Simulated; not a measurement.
# CaS, PBE: a self-consistent calculation at fixed positions

Program: an electronic-structure code (development build), plane waves with its own PAW datasets. The cell is a known structure type with other elements put in, at an estimated volume. It was generated, and needn't be a real material.

## Input

Lengths are in Å, energies in eV and positions fractional. Keys for the starting density, mixing and convergence are left out.

```yaml
crystal:
  lattice:
    - [0.0, 2.792369, 2.792369]
    - [2.792369, 0.0, 2.792369]
    - [2.792369, 2.792369, 0.0]
  atoms:
    - { symbol: Ca, position: [0.0, 0.0, 0.0] }
    - { symbol: S, position: [0.5, 0.5, 0.5] }
kpoints:
  mp_grid: { grid: [6, 6, 6], shift: [0.0, 0.0, 0.0] }
magnetization:
  spin_polarized: false
scf:
  occupations: { method: fermi_dirac }
  lower_state_search: "off"
hamiltonian:
  pseudopotentials: { kind: paw }
  xc: pbe
basis:
  ecutwfc: 420
```

## Result

- Free energy: -2723.2219 eV per cell, -1361.6109 eV per atom (its zero depends on the PAW datasets)
- Energy extrapolated to zero smearing: -2723.2219 eV per cell
- Valence electrons: 16
- k-points at the start of the run: 16
- Spin: not polarised

Electrons near each atom are the smooth valence density's integral over a sphere (radii in Å: Ca 1.40, S 1.32). The spheres may overlap, only waves up to 11 Å⁻¹ are summed, and the values aren't ionic charges.

| Atom | Electrons |
|---|---|
| Ca 1 | 8.53 |
| S 2 | 5.44 |

Long-wave Fourier components of the smooth valence density, as its integral over the cell times exp(-iG·r), in electrons:

| h k l | d, Å | Re | Im |
|---|---|---|---|
| 0 0 1 | 3.224 | 2.91 | 0.00 |
| 0 1 0 | 3.224 | 2.91 | 0.00 |
| 1 0 0 | 3.224 | 2.91 | 0.00 |
| 1 1 1 | 3.224 | 2.91 | 0.00 |
| 0 1 1 | 2.792 | 7.66 | 0.00 |
| 1 0 1 | 2.792 | 7.66 | 0.00 |
| 1 1 0 | 2.792 | 7.66 | 0.00 |
| 0 1 -1 | 1.974 | 4.24 | 0.00 |
| 1 0 -1 | 1.974 | 4.24 | 0.00 |
| 1 1 2 | 1.974 | 4.24 | 0.00 |
| 1 2 1 | 1.974 | 4.24 | 0.00 |
| 1 -1 0 | 1.974 | 4.24 | 0.00 |
| 2 1 1 | 1.974 | 4.24 | 0.00 |
| 0 1 2 | 1.684 | 2.47 | 0.00 |

This state isn't known to be the ground state.
